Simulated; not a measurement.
# Dy4IrCoGe4, LDA: a self-consistent calculation at fixed positions

Program: an electronic-structure code (development build), plane waves with its own PAW datasets. The cell is a crystal's, with a point defect. It was generated, and needn't be a real material.

## Input

Lengths are in Å, energies in eV and positions fractional. Keys for the starting density, mixing and convergence are left out.

```yaml
crystal:
  lattice:
    - [7.147005, 0.04436, 0.045165]
    - [0.04436, 6.937676, 0.014573]
    - [0.02581, 0.008328, 4.19114]
  atoms:
    - { symbol: Dy, position: [0.168496, 0.673602, 0.52083] }
    - { symbol: Dy, position: [0.320525, 0.183215, 0.531685] }
    - { symbol: Dy, position: [0.809795, 0.319931, 0.504951] }
    - { symbol: Dy, position: [0.694449, 0.823911, 0.490747] }
    - { symbol: Ir, position: [0.995877, 0.993928, 0.997601] }
    - { symbol: Co, position: [0.49079, 0.497549, 0.018584] }
    - { symbol: Ge, position: [0.375194, 0.88321, 0.010846] }
    - { symbol: Ge, position: [0.12526, 0.400744, 0.001577] }
    - { symbol: Ge, position: [0.625185, 0.127792, 0.993002] }
    - { symbol: Ge, position: [0.882506, 0.615429, 0.029101] }
kpoints:
  mp_grid: { grid: [3, 3, 4], shift: [0.0, 0.5, 0.5] }
magnetization:
  spin_polarized: false
scf:
  occupations: { method: fermi_dirac, width: 0.0215 }
  lower_state_search: "off"
hamiltonian:
  pseudopotentials: { kind: paw }
  xc: lda
basis:
  ecutwfc: 420
```

## Result

- Free energy: -75141.8466 eV per cell, -7514.1847 eV per atom (its zero depends on the PAW datasets)
- Energy extrapolated to zero smearing: -75141.6630 eV per cell
- Valence electrons: 170
- k-points at the start of the run: 18
- Spin: not polarised

Electrons near each atom are the smooth valence density's integral over a sphere (radii in Å: Dy 1.40, Ir 1.40, Co 1.39, Ge 1.40). The spheres may overlap, only waves up to 11 Å⁻¹ are summed, and the values aren't ionic charges.

| Atom | Electrons |
|---|---|
| Dy 1 | 17.99 |
| Dy 2 | 17.96 |
| Dy 3 | 17.98 |
| Dy 4 | 17.96 |
| Ir 5 | 15.69 |
| Co 6 | 16.24 |
| Ge 7 | 13.06 |
| Ge 8 | 13.22 |
| Ge 9 | 13.15 |
| Ge 10 | 13.25 |

Long-wave Fourier components of the smooth valence density, as its integral over the cell times exp(-iG·r), in electrons:

| h k l | d, Å | Re | Im |
|---|---|---|---|
| 1 0 0 | 7.146 | 1.36 | 0.75 |
| 0 1 0 | 6.937 | -2.85 | 0.05 |
| 1 1 0 | 5.009 | -7.89 | 7.95 |
| 1 -1 0 | 4.947 | -9.11 | -2.54 |
| 0 0 1 | 4.191 | 11.3 | 0.71 |
| 1 0 1 | 3.635 | 1.88 | -2.06 |
| 1 0 -1 | 3.596 | -7.89 | -3.23 |
| 0 1 1 | 3.593 | 1.42 | 3.65 |
| 0 1 -1 | 3.581 | -6.81 | -2.02 |
| 2 0 0 | 3.573 | -11.4 | 1.57 |
| 0 2 0 | 3.469 | -4.39 | 0.86 |
| 1 1 1 | 3.233 | 11.1 | -0.03 |
| 1 -1 1 | 3.207 | 10.6 | -0.53 |
| 1 1 -1 | 3.196 | 15.4 | -0.02 |

This state isn't known to be the ground state.
